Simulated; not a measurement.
# Mg2Pd4O6, r2SCAN: a self-consistent calculation at fixed positions

Program: an electronic-structure code (development build), plane waves with its own PAW datasets. The cell is a known structure type with other elements put in, then strained and with its atoms displaced. It was generated, and needn't be a real material.

## Input

Lengths are in Å, energies in eV and positions fractional. Keys for the starting density, mixing and convergence are left out.

```yaml
crystal:
  lattice:
    - [3.909582, -0.138873, -0.019292]
    - [-0.324615, 9.39758, 0.154889]
    - [-0.015385, 0.052845, 3.226028]
  atoms:
    - { symbol: Mg, position: [0.249738, 0.228069, 0.421315] }
    - { symbol: Mg, position: [0.755906, 0.739639, 0.650578] }
    - { symbol: Pd, position: [0.771803, 0.083918, 0.798849] }
    - { symbol: Pd, position: [0.754549, 0.405326, 0.829517] }
    - { symbol: Pd, position: [0.272617, 0.901481, 0.178644] }
    - { symbol: Pd, position: [0.236394, 0.59217, 0.165485] }
    - { symbol: O, position: [0.710779, 0.242722, 0.474431] }
    - { symbol: O, position: [0.229742, 0.743728, 0.53951] }
    - { symbol: O, position: [0.272758, 0.09639, 0.896726] }
    - { symbol: O, position: [0.218152, 0.409733, 0.900421] }
    - { symbol: O, position: [0.749644, 0.891376, 0.163795] }
    - { symbol: O, position: [0.747169, 0.605321, 0.157295] }
kpoints:
  mp_grid: { grid: [5, 2, 6], shift: [0.0, 0.5, 0.0] }
magnetization:
  spin_polarized: false
scf:
  occupations: { method: fermi_dirac }
  lower_state_search: "off"
hamiltonian:
  pseudopotentials: { kind: paw }
  xc: r2scan
basis:
  ecutwfc: 500
```

## Result

- Free energy: -35201.5604 eV per cell, -2933.4634 eV per atom (its zero depends on the PAW datasets)
- Energy extrapolated to zero smearing: -35201.5324 eV per cell
- Valence electrons: 128
- k-points at the start of the run: 30
- Spin: not polarised

Electrons near each atom are the smooth valence density's integral over a sphere (radii in Å: Mg 1.40, Pd 1.40, O 0.95). The spheres may overlap, only waves up to 11 Å⁻¹ are summed, and the values aren't ionic charges.

| Atom | Electrons |
|---|---|
| Mg 1 | 10.10 |
| Mg 2 | 10.04 |
| Pd 3 | 18.08 |
| Pd 4 | 17.93 |
| Pd 5 | 18.17 |
| Pd 6 | 18.16 |
| O 7 | 5.92 |
| O 8 | 5.92 |
| O 9 | 5.87 |
| O 10 | 5.86 |
| O 11 | 5.85 |
| O 12 | 5.86 |

Long-wave Fourier components of the smooth valence density, as its integral over the cell times exp(-iG·r), in electrons:

| h k l | d, Å | Re | Im |
|---|---|---|---|
| 0 1 0 | 9.376 | 0.75 | 2.00 |
| 0 2 0 | 4.688 | 3.12 | -3.10 |
| 1 0 0 | 3.902 | 1.38 | 0.17 |
| 1 -1 0 | 3.695 | -14.4 | -0.78 |
| 1 1 0 | 3.517 | 8.67 | -0.08 |
| 0 0 1 | 3.225 | 13.4 | 1.33 |
| 0 3 0 | 3.126 | -1.38 | -1.60 |
| 1 -2 0 | 3.108 | 2.91 | 2.19 |
| 0 1 1 | 3.080 | 16.5 | 2.46 |
| 0 1 -1 | 3.019 | -22.8 | 2.31 |
| 1 2 0 | 2.901 | -0.53 | -1.96 |
| 0 2 1 | 2.698 | 29.0 | 3.25 |
| 0 2 -1 | 2.618 | 26.4 | 4.65 |
| 1 -3 0 | 2.527 | -28.0 | 10.6 |

This state isn't known to be the ground state.
